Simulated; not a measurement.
# Ag2Pt2Ba2, PBE: a self-consistent calculation at fixed positions

Program: an electronic-structure code (development build), plane waves with its own PAW datasets. The cell is a known structure type with other elements put in, at an estimated volume. It was generated, and needn't be a real material.

## Input

Lengths are in Å, energies in eV and positions fractional. Keys for the starting density, mixing and convergence are left out.

```yaml
crystal:
  lattice:
    - [2.309896, 4.000852, 0.0]
    - [-2.309896, 4.000852, 0.0]
    - [0.0, 0.0, 8.764902]
  atoms:
    - { symbol: Ag, position: [0.0, 0.0, 0.0] }
    - { symbol: Ag, position: [0.0, 0.0, 0.5] }
    - { symbol: Pt, position: [0.3333, 0.3334, 0.75] }
    - { symbol: Pt, position: [0.6666, 0.6667, 0.25] }
    - { symbol: Ba, position: [0.3333, 0.3334, 0.25] }
    - { symbol: Ba, position: [0.6666, 0.6667, 0.75] }
kpoints:
  mp_grid: { grid: [5, 5, 2], shift: [0.0, 0.0, 0.0] }
magnetization:
  spin_polarized: false
scf:
  occupations: { method: fermi_dirac }
  lower_state_search: "off"
hamiltonian:
  pseudopotentials: { kind: paw }
  xc: pbe
basis:
  ecutwfc: 420
```

## Result

- Free energy: -52124.4667 eV per cell, -8687.4111 eV per atom (its zero depends on the PAW datasets)
- Energy extrapolated to zero smearing: -52124.3966 eV per cell
- Valence electrons: 94
- k-points at the start of the run: 18
- Spin: not polarised

Electrons near each atom are the smooth valence density's integral over a sphere (radii in Å: Ag 1.40, Pt 1.40, Ba 1.40). The spheres may overlap, only waves up to 11 Å⁻¹ are summed, and the values aren't ionic charges.

| Atom | Electrons |
|---|---|
| Ag 1 | 17.90 |
| Ag 2 | 17.90 |
| Pt 3 | 17.07 |
| Pt 4 | 17.07 |
| Ba 5 | 7.66 |
| Ba 6 | 7.66 |

Long-wave Fourier components of the smooth valence density, as its integral over the cell times exp(-iG·r), in electrons:

| h k l | d, Å | Re | Im |
|---|---|---|---|
| 0 0 2 | 4.383 | -8.90 | 0.00 |
| 0 1 0 | 4.001 | 11.1 | 0.01 |
| 1 0 0 | 4.001 | 11.1 | -0.01 |
| 1 1 0 | 4.001 | 11.1 | 0.00 |
| 0 1 1 | 3.640 | 14.0 | 0.00 |
| 0 1 -1 | 3.640 | -14.0 | 0.00 |
| 1 0 1 | 3.640 | 14.0 | 0.00 |
| 1 0 -1 | 3.640 | -14.0 | 0.00 |
| 1 1 1 | 3.640 | -14.0 | 0.00 |
| 1 1 -1 | 3.640 | 14.0 | 0.00 |
| 0 1 2 | 2.955 | 39.1 | 0.00 |
| 0 1 -2 | 2.955 | 39.1 | 0.00 |
| 1 0 2 | 2.955 | 39.1 | 0.00 |
| 1 0 -2 | 2.955 | 39.1 | 0.00 |

This state isn't known to be the ground state.
